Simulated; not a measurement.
# Ag2Cl2, PBE: a self-consistent calculation at fixed positions

Program: an electronic-structure code (development build), plane waves with its own PAW datasets. The cell is strained, with displaced atoms. It was generated, and needn't be a real material.

## Input

Lengths are in Å, energies in eV and positions fractional. Keys for the starting density, mixing and convergence are left out.

```yaml
crystal:
  lattice:
    - [-2.744154, -0.041373, 2.777371]
    - [2.737545, 0.011849, 2.770762]
    - [0.053223, 5.460236, -0.029524]
  atoms:
    - { symbol: Ag, position: [0.941847, 0.964856, 0.994283] }
    - { symbol: Ag, position: [0.489896, 0.427607, 0.529289] }
    - { symbol: Cl, position: [0.057241, 0.98374, 0.496793] }
    - { symbol: Cl, position: [0.558439, 0.526641, 0.966763] }
kpoints:
  mp_grid: { grid: [5, 5, 4], shift: [0.5, 0.5, 0.5] }
magnetization:
  spin_polarized: false
scf:
  occupations: { method: fermi_dirac }
  lower_state_search: "off"
hamiltonian:
  pseudopotentials: { kind: paw }
  xc: pbe
basis:
  ecutwfc: 420
```

## Result

- Free energy: -17341.2241 eV per cell, -4335.3060 eV per atom (its zero depends on the PAW datasets)
- Energy extrapolated to zero smearing: -17341.2241 eV per cell
- Valence electrons: 52
- k-points at the start of the run: 50
- Spin: not polarised

Electrons near each atom are the smooth valence density's integral over a sphere (radii in Å: Ag 1.40, Cl 1.28). The spheres may overlap, only waves up to 11 Å⁻¹ are summed, and the values aren't ionic charges.

| Atom | Electrons |
|---|---|
| Ag 1 | 18.02 |
| Ag 2 | 18.00 |
| Cl 3 | 6.25 |
| Cl 4 | 6.35 |

Long-wave Fourier components of the smooth valence density, as its integral over the cell times exp(-iG·r), in electrons:

| h k l | d, Å | Re | Im |
|---|---|---|---|
| 0 0 1 | 5.459 | 0.13 | 4.70 |
| 1 0 0 | 3.903 | -0.93 | 4.37 |
| 0 1 0 | 3.895 | 1.18 | -1.98 |
| 1 0 -1 | 3.208 | 18.6 | 11.1 |
| 0 1 1 | 3.180 | 17.9 | 6.27 |
| 0 1 -1 | 3.161 | 16.2 | 11.3 |
| 1 0 1 | 3.144 | 17.8 | 5.39 |
| 1 1 0 | 2.774 | 26.0 | 10.2 |
| 1 -1 0 | 2.740 | 28.3 | -4.75 |
| 0 0 2 | 2.730 | 28.5 | -2.07 |
| 1 1 -1 | 2.484 | 0.40 | -2.34 |
| 1 -1 -1 | 2.469 | 0.24 | 3.54 |
| 1 1 1 | 2.462 | -1.47 | 2.56 |
| 1 -1 1 | 2.430 | 1.77 | 8.74 |

This state isn't known to be the ground state.
